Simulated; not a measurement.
# GaTiCo2, PBE0: a self-consistent calculation at fixed positions

Program: an electronic-structure code (development build), plane waves with its own PAW datasets. The cell is strained, with displaced atoms. It was generated, and needn't be a real material.

## Input

Lengths are in Å, energies in eV and positions fractional. Keys for the starting density, mixing and convergence are left out.

```yaml
crystal:
  lattice:
    - [-0.021411, 2.836415, 2.880156]
    - [2.719998, -0.013224, 2.871969]
    - [2.798493, 2.906724, -0.091719]
  atoms:
    - { symbol: Ga, position: [0.963517, 0.024217, 0.024324] }
    - { symbol: Ti, position: [0.510555, 0.455827, 0.512543] }
    - { symbol: Co, position: [0.237425, 0.249015, 0.280963] }
    - { symbol: Co, position: [0.763981, 0.754913, 0.734092] }
kpoints:
  mp_grid: { grid: [4, 4, 3], shift: [0, 0, 0] }
magnetization:
  spin_polarized: false
scf:
  occupations: { method: fermi_dirac }
hamiltonian:
  pseudopotentials: { kind: paw }
  xc: pbe0
basis:
  ecutwfc: 420
```

## Result

The hybrid ran on the mesh above. Its free energy and density were then corrected to a 6×6×5 mesh, by adding the change that a PBE run showed between the two meshes.

- Free energy: -16531.8601 eV per cell, -4132.9650 eV per atom (its zero depends on the PAW datasets)
- Valence electrons: 59
- k-points at the start of the run: 26
- Spin: not polarised

Electrons near each atom are the smooth valence density's integral over a sphere (radii in Å: Ga 1.40, Ti 1.40, Co 1.39). The spheres may overlap, only waves up to 11 Å⁻¹ are summed, and the values aren't ionic charges.

| Atom | Electrons |
|---|---|
| Ga 1 | 12.66 |
| Ti 2 | 11.39 |
| Co 3 | 17.21 |
| Co 4 | 17.22 |

Long-wave Fourier components of the smooth valence density, as the integral over the cell of the density times exp(-iG·r), in electrons:

| h k l | d, Å | Re | Im |
|---|---|---|---|
| 0 0 1 | 3.388 | -2.31 | -0.67 |
| 1 0 0 | 3.281 | 3.77 | 2.69 |
| 0 1 0 | 3.264 | 2.46 | -3.60 |
| 1 1 1 | 3.248 | 3.03 | -1.84 |
| 1 1 0 | 2.920 | -8.98 | 2.63 |
| 1 0 1 | 2.877 | -8.94 | 0.95 |
| 0 1 1 | 2.768 | -9.12 | 0.17 |
| 0 1 -1 | 2.079 | 31.3 | 2.42 |
| 1 0 -1 | 2.045 | 30.4 | 3.50 |
| 2 1 1 | 2.021 | 30.9 | 0.06 |
| 1 1 2 | 2.014 | 30.4 | -3.43 |
| 1 -1 0 | 1.976 | 29.6 | 1.15 |
| 1 2 1 | 1.975 | 29.8 | -1.16 |
| 1 1 -1 | 1.784 | 6.49 | 0.40 |

This state isn't known to be the ground state. Spin polarisation was switched off, and a magnetic state may lie much lower.
